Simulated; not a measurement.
# Pr2Pd6, PBE: a self-consistent calculation at fixed positions

Program: an electronic-structure code (development build), plane waves with its own PAW datasets. The cell is strained, with displaced atoms. It was generated, and needn't be a real material.

## Input

Lengths are in Å, energies in eV and positions fractional. Keys for the starting density, mixing and convergence are left out.

```yaml
crystal:
  lattice:
    - [8.459527, 0.007725, 0.013955]
    - [0.003862, 4.216104, 4.0e-05]
    - [0.006977, 4.0e-05, 4.217463]
  atoms:
    - { symbol: Pr, position: [0.021011, 0.966625, 0.961954] }
    - { symbol: Pr, position: [0.505621, 0.018211, 0.01577] }
    - { symbol: Pd, position: [0.014078, 0.417746, 0.520227] }
    - { symbol: Pd, position: [0.507901, 0.470406, 0.529402] }
    - { symbol: Pd, position: [0.22883, 0.015085, 0.459948] }
    - { symbol: Pd, position: [0.74746, 0.986723, 0.548968] }
    - { symbol: Pd, position: [0.264253, 0.460776, 0.992178] }
    - { symbol: Pd, position: [0.758456, 0.574382, 0.033377] }
kpoints:
  mp_grid: { grid: [2, 4, 4], shift: [0.0, 0.5, 0.5] }
magnetization:
  spin_polarized: false
scf:
  occupations: { method: gaussian, width: 0.2968 }
  lower_state_search: "off"
hamiltonian:
  pseudopotentials: { kind: paw }
  xc: pbe
basis:
  ecutwfc: 420
```

## Result

- Free energy: -55710.5280 eV per cell, -6963.8160 eV per atom (its zero depends on the PAW datasets)
- Energy extrapolated to zero smearing: -55710.0094 eV per cell
- Valence electrons: 134
- k-points at the start of the run: 16
- Spin: not polarised

Electrons near each atom are the smooth valence density's integral over a sphere (radii in Å: Pr 1.40, Pd 1.40). The spheres may overlap, only waves up to 11 Å⁻¹ are summed, and the values aren't ionic charges.

| Atom | Electrons |
|---|---|
| Pr 1 | 10.63 |
| Pr 2 | 10.55 |
| Pd 3 | 17.34 |
| Pd 4 | 17.24 |
| Pd 5 | 17.38 |
| Pd 6 | 17.27 |
| Pd 7 | 17.30 |
| Pd 8 | 17.25 |

Long-wave Fourier components of the smooth valence density, as its integral over the cell times exp(-iG·r), in electrons:

| h k l | d, Å | Re | Im |
|---|---|---|---|
| 1 0 0 | 8.460 | 1.23 | -1.55 |
| 2 0 0 | 4.230 | -12.1 | -6.83 |
| 0 0 1 | 4.217 | -11.5 | 4.11 |
| 0 1 0 | 4.216 | -8.58 | -6.18 |
| 1 0 1 | 3.779 | -6.07 | 0.66 |
| 1 1 0 | 3.776 | -8.53 | -0.54 |
| 1 -1 0 | 3.771 | 15.6 | 2.22 |
| 1 0 -1 | 3.769 | 1.36 | -1.27 |
| 2 0 1 | 2.991 | -12.5 | 13.4 |
| 2 1 0 | 2.989 | -13.1 | -15.2 |
| 2 -1 0 | 2.983 | -10.6 | 4.22 |
| 0 1 1 | 2.982 | -10.1 | 10.3 |
| 0 1 -1 | 2.982 | -13.1 | 11.1 |
| 2 0 -1 | 2.982 | -13.1 | 2.51 |

This state isn't known to be the ground state.
